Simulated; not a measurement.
# NaO2Mn, HSE06: a self-consistent calculation at fixed positions

Program: an electronic-structure code (development build), plane waves with its own PAW datasets. The cell is a known structure type with other elements put in, at an estimated volume. It was generated, and needn't be a real material.

## Input

Lengths are in Å, energies in eV and positions fractional. Keys for the starting density, mixing and convergence are left out.

```yaml
crystal:
  lattice:
    - [3.0995, 0.0, 0.0]
    - [-1.54975, 2.684249, 0.0]
    - [0.0, -1.789496, 5.179841]
  atoms:
    - { symbol: Na, position: [0.0, 0.0, 0.0], spin: 0.0 }
    - { symbol: O, position: [0.234, 0.468, 0.702], spin: 0.0 }
    - { symbol: O, position: [0.766, 0.532, 0.298], spin: 0.0 }
    - { symbol: Mn, position: [0.5, 0.0, 0.5], spin: 4.5 }
kpoints:
  mp_grid: { grid: [7, 7, 4], shift: [0, 0, 0] }
magnetization:
  spin_polarized: true
scf:
  occupations: { method: fermi_dirac }
hamiltonian:
  pseudopotentials: { kind: paw }
  xc: hse06
basis:
  ecutwfc: 420
```

## Result

- Free energy: -6520.7294 eV per cell, -1630.1823 eV per atom (its zero depends on the PAW datasets)
- Energy extrapolated to zero smearing: -6520.7165 eV per cell
- Valence electrons: 36
- k-points at the start of the run: 60
- Spin: collinear
- Total spin moment of the cell: about 4.0 μB

Electrons near each atom are the smooth valence density's integral over a sphere (radii in Å: Na 1.40, O 0.95, Mn 1.40). The spheres may overlap, only waves up to 11 Å⁻¹ are summed, and the values aren't ionic charges. The spin moments are the program's own, from other spheres that don't overlap.

| Atom | Electrons | Spin moment, μB |
|---|---|---|
| Na 1 | 8.54 | 0.00 |
| O 2 | 5.71 | -0.06 |
| O 3 | 5.71 | -0.06 |
| Mn 4 | 14.59 | 3.66 |

Long-wave Fourier components of the smooth valence density, as the integral over the cell of the density times exp(-iG·r), in electrons:

| h k l | d, Å | Re | Im |
|---|---|---|---|
| 0 0 1 | 5.180 | -8.23 | 0.00 |
| 0 1 -1 | 2.645 | -2.30 | 0.00 |
| 1 0 0 | 2.645 | -2.30 | 0.00 |
| 1 -1 0 | 2.645 | -2.30 | 0.00 |
| 0 0 2 | 2.590 | 8.92 | 0.00 |
| 0 1 0 | 2.537 | 7.54 | 0.00 |
| 1 0 -1 | 2.537 | 7.54 | 0.00 |
| 1 -1 1 | 2.537 | 7.54 | 0.00 |
| 0 1 -2 | 2.208 | 20.3 | 0.00 |
| 1 0 1 | 2.208 | 20.3 | 0.00 |
| 1 -1 -1 | 2.208 | 20.3 | 0.00 |
| 0 1 1 | 2.031 | 0.73 | 0.00 |
| 1 0 -2 | 2.031 | 0.73 | 0.00 |
| 1 -1 2 | 2.031 | 0.73 | 0.00 |

This state isn't known to be the ground state.
